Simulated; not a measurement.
# S8Cu2Rb2Tm4, r2SCAN +U: a self-consistent calculation at fixed positions

Program: an electronic-structure code (development build), plane waves with its own PAW datasets. The cell is disordered. It was generated, and needn't be a real material.

## Input

Lengths are in Å, energies in eV and positions fractional. Keys for the starting density, mixing and convergence are left out.

```yaml
crystal:
  lattice:
    - [8.527484, -0.196634, 0.988764]
    - [-0.107301, 6.986442, 1.277311]
    - [-0.03275, 0.455293, 6.656457]
  atoms:
    - { symbol: S, position: [0.122838, 0.260488, 0.165889] }
    - { symbol: S, position: [0.609808, 0.063378, 0.809991] }
    - { symbol: S, position: [0.716819, 0.584675, 0.106288] }
    - { symbol: S, position: [0.91843, 0.413586, 0.98158] }
    - { symbol: S, position: [0.570105, 0.501684, 0.454802] }
    - { symbol: S, position: [0.052741, 0.824068, 0.843258] }
    - { symbol: Cu, position: [0.786392, 0.288667, 0.369588] }
    - { symbol: Cu, position: [0.311496, 0.009074, 0.925802] }
    - { symbol: Rb, position: [0.238436, 0.843207, 0.42133] }
    - { symbol: Rb, position: [0.082503, 0.258382, 0.626862] }
    - { symbol: S, position: [0.177184, 0.53117, 0.882819] }
    - { symbol: S, position: [0.545756, 0.820561, 0.167539] }
    - { symbol: Tm, position: [0.84532, 0.670549, 0.564224] }
    - { symbol: Tm, position: [0.490487, 0.680403, 0.814004] }
    - { symbol: Tm, position: [0.850788, 0.003649, 0.101027] }
    - { symbol: Tm, position: [0.506148, 0.237243, 0.146353] }
kpoints:
  mp_grid: { grid: [2, 3, 3], shift: [0.0, 0.0, 0.0] }
magnetization:
  spin_polarized: false
scf:
  occupations: { method: fermi_dirac }
hamiltonian:
  pseudopotentials: { kind: paw }
  xc: r2scan
  hubbard:
    projectors: all-electron-ortho-atomic
    sites:
      - { species: Cu, l: d, u_eff: 2.44 }
      - { species: Tm, l: f, u_eff: 4.12 }
basis:
  ecutwfc: 500
```

## Result

- Free energy: -78751.6377 eV per cell, -4921.9774 eV per atom (its zero depends on the PAW datasets)
- Energy extrapolated to zero smearing: -78751.3094 eV per cell
- Valence electrons: 196
- k-points at the start of the run: 10
- Spin: not polarised

Electrons near each atom are the smooth valence density's integral over a sphere (radii in Å: S 1.32, Cu 1.40, Rb 1.40, Tm 1.40). The spheres may overlap, only waves up to 11 Å⁻¹ are summed, and the values aren't ionic charges.

| Atom | Electrons |
|---|---|
| S 1 | 5.33 |
| S 2 | 5.22 |
| S 3 | 5.45 |
| S 4 | 5.48 |
| S 5 | 5.31 |
| S 6 | 5.34 |
| Cu 7 | 18.34 |
| Cu 8 | 18.18 |
| Rb 9 | 7.54 |
| Rb 10 | 7.56 |
| S 11 | 5.43 |
| S 12 | 5.38 |
| Tm 13 | 20.83 |
| Tm 14 | 20.88 |
| Tm 15 | 20.83 |
| Tm 16 | 20.83 |

Eigenvalues of the Hubbard occupation matrices (for one spin):

- Cu 7 3d: 0.97 0.98 0.99 0.99 0.99
- Cu 8 3d: 0.97 0.98 0.99 0.99 0.99
- Tm 13 4f: 0.45 1.00 1.00 1.00 1.00 1.00 1.00
- Tm 14 4f: 0.42 0.99 1.00 1.00 1.00 1.00 1.00
- Tm 15 4f: 0.37 1.00 1.00 1.00 1.00 1.00 1.00
- Tm 16 4f: 0.44 1.00 1.00 1.00 1.00 1.00 1.00

Long-wave Fourier components of the smooth valence density, as its integral over the cell times exp(-iG·r), in electrons:

| h k l | d, Å | Re | Im |
|---|---|---|---|
| 1 0 0 | 8.527 | -12.7 | 28.7 |
| 0 1 0 | 6.877 | 11.0 | -0.68 |
| 0 0 1 | 6.422 | 28.1 | -5.10 |
| 1 -1 0 | 5.475 | -1.36 | -14.0 |
| 1 0 1 | 5.443 | 2.08 | -21.7 |
| 0 1 1 | 5.417 | -9.61 | -20.7 |
| 1 1 0 | 5.239 | 5.29 | -17.4 |
| 1 0 -1 | 4.866 | -49.3 | -17.5 |
| 1 1 1 | 4.708 | 26.3 | -8.41 |
| 1 -1 -1 | 4.449 | 13.1 | 3.21 |
| 2 0 0 | 4.264 | 0.97 | 31.4 |
| 0 1 -1 | 4.199 | 75.9 | 1.94 |
| 1 -1 1 | 3.932 | -5.65 | 20.7 |
| 2 0 1 | 3.759 | 24.1 | 17.7 |

This state isn't known to be the ground state.
